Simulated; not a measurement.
# KCrO3, r2SCAN: a self-consistent calculation at fixed positions

Program: an electronic-structure code (development build), plane waves with its own PAW datasets. The cell is a known structure type with other elements put in, at an estimated volume. It was generated, and needn't be a real material.

## Input

Lengths are in Å, energies in eV and positions fractional. Keys for the starting density, mixing and convergence are left out.

```yaml
crystal:
  lattice:
    - [-3.86294296, 0.0, 0.0]
    - [0.0, -2.8155176, 2.83631431]
    - [0.0, 2.8155176, 2.83631431]
  atoms:
    - { symbol: K, position: [0.0, 0.02736, 0.02736] }
    - { symbol: Cr, position: [0.5, 0.5057, 0.5057] }
    - { symbol: O, position: [0.0, 0.5487, 0.5487] }
    - { symbol: O, position: [0.5, 0.0581, 0.5403] }
    - { symbol: O, position: [0.5, 0.5403, 0.0581] }
kpoints:
  mp_grid: { grid: [5, 5, 5], shift: [0.5, 0.0, 0.0] }
magnetization:
  spin_polarized: false
scf:
  occupations: { method: fermi_dirac, width: 0.1396 }
  lower_state_search: "off"
hamiltonian:
  pseudopotentials: { kind: paw }
  xc: r2scan
basis:
  ecutwfc: 500
```

## Result

- Free energy: -6631.8307 eV per cell, -1326.3661 eV per atom (its zero depends on the PAW datasets)
- Energy extrapolated to zero smearing: -6631.7261 eV per cell
- Valence electrons: 41
- k-points at the start of the run: 27
- Spin: not polarised

Electrons near each atom are the smooth valence density's integral over a sphere (radii in Å: K 1.40, Cr 1.40, O 0.95). The spheres may overlap, only waves up to 11 Å⁻¹ are summed, and the values aren't ionic charges.

| Atom | Electrons |
|---|---|
| K 1 | 7.92 |
| Cr 2 | 14.34 |
| O 3 | 5.62 |
| O 4 | 5.62 |
| O 5 | 5.62 |

Long-wave Fourier components of the smooth valence density, as its integral over the cell times exp(-iG·r), in electrons:

| h k l | d, Å | Re | Im |
|---|---|---|---|
| 0 0 1 | 3.996 | -9.51 | 0.26 |
| 0 1 0 | 3.996 | -9.51 | 0.26 |
| 1 0 0 | 3.863 | -9.32 | 0.00 |
| 0 1 1 | 2.836 | 9.83 | 0.37 |
| 0 1 -1 | 2.816 | 9.27 | 0.00 |
| 1 0 1 | 2.777 | 9.36 | 0.68 |
| 1 0 -1 | 2.777 | 9.36 | -0.68 |
| 1 1 0 | 2.777 | 9.36 | 0.68 |
| 1 -1 0 | 2.777 | 9.36 | -0.68 |
| 1 1 1 | 2.286 | 4.68 | -6.94 |
| 1 -1 -1 | 2.286 | 4.68 | 6.94 |
| 1 1 -1 | 2.275 | 6.77 | 0.00 |
| 1 -1 1 | 2.275 | 6.77 | 0.00 |
| 0 0 2 | 1.998 | 16.5 | -6.62 |

This state isn't known to be the ground state.
